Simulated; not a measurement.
# LuH2, r2SCAN: a self-consistent calculation at fixed positions

Program: an electronic-structure code (development build), plane waves with its own PAW datasets. The cell is a known structure type with other elements put in, at an estimated volume. It was generated, and needn't be a real material.

## Input

Lengths are in Å, energies in eV and positions fractional. Keys for the starting density, mixing and convergence are left out.

```yaml
crystal:
  lattice:
    - [0.0, 2.638659, 2.638659]
    - [2.638659, 0.0, 2.638659]
    - [2.638659, 2.638659, 0.0]
  atoms:
    - { symbol: Lu, position: [0.0, 0.0, 0.0] }
    - { symbol: H, position: [0.25, 0.25, 0.25] }
    - { symbol: H, position: [0.75, 0.75, 0.75] }
kpoints:
  mp_grid: { grid: [6, 6, 6], shift: [0.0, 0.0, 0.0] }
magnetization:
  spin_polarized: false
scf:
  occupations: { method: fermi_dirac }
  lower_state_search: "off"
hamiltonian:
  pseudopotentials: { kind: paw }
  xc: r2scan
basis:
  ecutwfc: 500
```

## Result

- Free energy: -14777.6616 eV per cell, -4925.8872 eV per atom (its zero depends on the PAW datasets)
- Energy extrapolated to zero smearing: -14777.6529 eV per cell
- Valence electrons: 27
- k-points at the start of the run: 16
- Spin: not polarised

Electrons near each atom are the smooth valence density's integral over a sphere (radii in Å: Lu 1.40, H 0.66). The spheres may overlap, only waves up to 11 Å⁻¹ are summed, and the values aren't ionic charges.

| Atom | Electrons |
|---|---|
| Lu 1 | 22.79 |
| H 2 | 0.68 |
| H 3 | 0.68 |

Long-wave Fourier components of the smooth valence density, as its integral over the cell times exp(-iG·r), in electrons:

| h k l | d, Å | Re | Im |
|---|---|---|---|
| 0 0 1 | 3.047 | 17.3 | 0.00 |
| 0 1 0 | 3.047 | 17.3 | 0.00 |
| 1 0 0 | 3.047 | 17.3 | 0.00 |
| 1 1 1 | 3.047 | 17.3 | 0.00 |
| 0 1 1 | 2.639 | 14.5 | 0.00 |
| 1 0 1 | 2.639 | 14.5 | 0.00 |
| 1 1 0 | 2.639 | 14.5 | 0.00 |
| 0 1 -1 | 1.866 | 12.6 | 0.00 |
| 1 0 -1 | 1.866 | 12.6 | 0.00 |
| 1 1 2 | 1.866 | 12.6 | 0.00 |
| 1 -1 0 | 1.866 | 12.6 | 0.00 |
| 1 2 1 | 1.866 | 12.6 | 0.00 |
| 2 1 1 | 1.866 | 12.6 | 0.00 |
| 0 1 2 | 1.591 | 9.44 | 0.00 |

This state isn't known to be the ground state.
